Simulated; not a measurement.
# Cl2, r2SCAN: a self-consistent calculation at fixed positions

Program: an electronic-structure code (development build), plane waves with its own PAW datasets. The system is an isolated atom, molecule or cluster in a periodic box.

## Input

Lengths are in Å, energies in eV and positions fractional. Keys for the starting density, mixing and convergence are left out.

```yaml
crystal:
  lattice:
    - [13.809006, 0.0, 0.0]
    - [0.0, 10.773138, 0.0]
    - [0.0, 0.0, 12.469895]
  atoms:
    - { symbol: Cl, position: [0.389549, 0.390679, 0.735095] }
    - { symbol: Cl, position: [0.561231, 0.429723, 0.631853] }
kpoints:
  mp_grid: { grid: [1, 1, 1], shift: [0.0, 0.0, 0.0] }
magnetization:
  spin_polarized: false
scf:
  occupations: { method: fermi_dirac }
  lower_state_search: "off"
hamiltonian:
  pseudopotentials: { kind: paw }
  xc: r2scan
basis:
  ecutwfc: 500
```

## Result

- Free energy: -2165.0865 eV per cell, -1082.5432 eV per atom (its zero depends on the PAW datasets)
- Energy extrapolated to zero smearing: -2165.0408 eV per cell
- Valence electrons: 14
- k-points at the start of the run: 1
- Spin: not polarised

Electrons near each atom are the smooth valence density's integral over a sphere (radii in Å: Cl 1.28). The spheres may overlap, only waves up to 11 Å⁻¹ are summed, and the values aren't ionic charges.

| Atom | Electrons |
|---|---|
| Cl 1 | 5.83 |
| Cl 2 | 5.83 |

Long-wave Fourier components of the smooth valence density, as its integral over the cell times exp(-iG·r), in electrons:

| h k l | d, Å | Re | Im |
|---|---|---|---|
| 1 0 0 | 13.809 | -11.5 | -1.79 |
| 0 0 1 | 12.470 | -5.16 | 11.6 |
| 0 1 0 | 10.773 | -11.1 | -6.99 |
| 1 0 1 | 9.255 | 6.83 | -10.6 |
| 1 0 -1 | 9.255 | 2.21 | 8.21 |
| 1 1 0 | 8.494 | 7.60 | 6.65 |
| 1 -1 0 | 8.494 | 10.7 | -4.64 |
| 0 1 1 | 8.152 | 10.3 | -6.85 |
| 0 1 -1 | 8.152 | -1.66 | 11.3 |
| 1 1 1 | 7.020 | -10.4 | 4.82 |
| 1 1 -1 | 7.020 | 2.03 | -6.53 |
| 1 -1 1 | 7.020 | -0.10 | 12.1 |
| 1 -1 -1 | 7.020 | -6.67 | -6.13 |
| 2 0 0 | 6.904 | 5.58 | 1.78 |

This state isn't known to be the ground state.
